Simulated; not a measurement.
# Mn2Rh2, PBE: a self-consistent calculation at fixed positions

Program: an electronic-structure code (development build), plane waves with its own PAW datasets. The cell is a known structure type with other elements put in, at an estimated volume, with no exact symmetry. It was generated, and needn't be a real material.

## Input

Lengths are in Å, energies in eV and positions fractional. Keys for the starting density, mixing and convergence are left out.

```yaml
crystal:
  lattice:
    - [3.759727, -0.068363, -0.022964]
    - [-0.068363, 3.950655, 0.093729]
    - [-0.020802, 0.084905, 3.493207]
  atoms:
    - { symbol: Mn, position: [0.501068, 0.479671, 0.00634], spin: 4.07, spin_axis: [0.0, 0.0, 1.0] }
    - { symbol: Rh, position: [0.971641, 0.489833, 0.501101] }
    - { symbol: Rh, position: [0.507815, 0.003105, 0.508387] }
    - { symbol: Mn, position: [0.017525, 0.995298, 0.011415], spin: 4.07, spin_axis: [0.83226, 0.0, -0.55438] }
kpoints:
  mp_grid: { grid: [5, 5, 5], shift: [0.0, 0.0, 0.0] }
magnetization:
  noncollinear: true
  spin_orbit: false
scf:
  occupations: { method: fermi_dirac }
hamiltonian:
  pseudopotentials: { kind: paw }
  xc: pbe
basis:
  ecutwfc: 420
```

## Result

The moments were held by a constraint that the input above leaves out: spin_locking {"lock_directions": true}.

- Free energy: -20604.0476 eV per cell, -5151.0119 eV per atom (its zero depends on the PAW datasets)
- Energy extrapolated to zero smearing: -20603.9913 eV per cell
- Valence electrons: 64
- k-points at the start of the run: 63
- Spin: spinor wavefunctions
- Total spin moment of the cell: about (2.5, 0.0, 1.3) μB

Electrons near each atom are the smooth valence density's integral over a sphere (radii in Å: Mn 1.40, Rh 1.40). The spheres may overlap, only waves up to 11 Å⁻¹ are summed, and the values aren't ionic charges. The spin moments are the program's own, under a smooth weight round each atom that overlaps its neighbours', so an atom can show some of a neighbour's spin and they needn't add up to the total.

| Atom | Electrons | Spin moment (x, y, z), μB |
|---|---|---|
| Mn 1 | 14.78 | 0.01, 0.00, 2.74 |
| Rh 2 | 16.56 | -0.01, 0.00, 0.05 |
| Rh 3 | 16.56 | 0.04, 0.00, -0.03 |
| Mn 4 | 14.75 | 2.33, 0.00, -1.54 |

Long-wave Fourier components of the smooth valence density, as its integral over the cell times exp(-iG·r), in electrons:

| h k l | d, Å | Re | Im |
|---|---|---|---|
| 0 1 0 | 3.945 | 0.12 | -2.25 |
| 1 0 0 | 3.758 | -0.26 | 1.63 |
| 0 0 1 | 3.490 | -1.39 | -0.55 |
| 1 -1 0 | 2.770 | -0.32 | -3.56 |
| 0 1 1 | 2.678 | 0.04 | -0.01 |
| 1 1 0 | 2.675 | 0.17 | -1.27 |
| 1 0 -1 | 2.571 | 0.15 | -2.34 |
| 0 1 -1 | 2.554 | 0.06 | -0.27 |
| 1 0 1 | 2.544 | -0.06 | -3.73 |
| 1 -1 -1 | 2.215 | 31.7 | -0.24 |
| 1 1 1 | 2.149 | 30.3 | 0.26 |
| 1 -1 1 | 2.127 | 30.0 | -2.86 |
| 1 1 -1 | 2.098 | 29.5 | 2.82 |
| 0 2 0 | 1.973 | 27.4 | 2.87 |
